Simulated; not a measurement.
# Rh2Pb4, PBE: a self-consistent calculation at fixed positions

Program: an electronic-structure code (development build), plane waves with its own PAW datasets. The cell is strained, with displaced atoms. It was generated, and needn't be a real material.

## Input

Lengths are in Å, energies in eV and positions fractional. Keys for the starting density, mixing and convergence are left out.

```yaml
crystal:
  lattice:
    - [-3.383698, 3.292403, 2.972784]
    - [3.346168, -3.286724, 2.923328]
    - [3.374894, 3.277921, -2.966284]
  atoms:
    - { symbol: Rh, position: [0.229468, 0.244553, 0.003616] }
    - { symbol: Rh, position: [0.730071, 0.721276, 0.981134] }
    - { symbol: Pb, position: [0.666693, 0.146616, 0.821866] }
    - { symbol: Pb, position: [0.161598, 0.321707, 0.489748] }
    - { symbol: Pb, position: [0.320993, 0.82724, 0.16529] }
    - { symbol: Pb, position: [0.827124, 0.670088, 0.499761] }
kpoints:
  mp_grid: { grid: [4, 4, 4], shift: [0.0, 0.0, 0.0] }
magnetization:
  spin_polarized: false
scf:
  occupations: { method: gaussian, width: 0.0789 }
  lower_state_search: "off"
hamiltonian:
  pseudopotentials: { kind: paw }
  xc: pbe
basis:
  ecutwfc: 420
```

## Result

- Free energy: -60431.5543 eV per cell, -10071.9257 eV per atom (its zero depends on the PAW datasets)
- Energy extrapolated to zero smearing: -60431.5505 eV per cell
- Valence electrons: 90
- k-points at the start of the run: 36
- Spin: not polarised

Electrons near each atom are the smooth valence density's integral over a sphere (radii in Å: Rh 1.40, Pb 1.40). The spheres may overlap, only waves up to 11 Å⁻¹ are summed, and the values aren't ionic charges.

| Atom | Electrons |
|---|---|
| Rh 1 | 16.28 |
| Rh 2 | 16.26 |
| Pb 3 | 12.11 |
| Pb 4 | 12.10 |
| Pb 5 | 12.09 |
| Pb 6 | 12.09 |

Long-wave Fourier components of the smooth valence density, as its integral over the cell times exp(-iG·r), in electrons:

| h k l | d, Å | Re | Im |
|---|---|---|---|
| 1 -1 0 | 4.704 | 18.3 | 1.57 |
| 0 0 1 | 4.692 | 16.8 | 1.04 |
| 1 0 -1 | 4.460 | 3.83 | 0.12 |
| 0 1 0 | 4.404 | -0.42 | 0.44 |
| 1 0 0 | 4.392 | 0.68 | 0.00 |
| 0 1 -1 | 4.384 | -0.12 | -0.49 |
| 1 -1 -1 | 3.360 | 7.12 | 0.13 |
| 1 -1 1 | 3.285 | 5.75 | 1.24 |
| 1 1 -1 | 2.948 | 8.48 | -2.35 |
| 2 -1 -1 | 2.683 | -18.5 | 0.49 |
| 1 0 -2 | 2.677 | 21.7 | -0.64 |
| 1 -2 0 | 2.657 | -23.6 | 1.44 |
| 0 1 1 | 2.655 | 15.7 | 1.48 |
| 2 -1 0 | 2.649 | 19.5 | 0.79 |

This state isn't known to be the ground state.
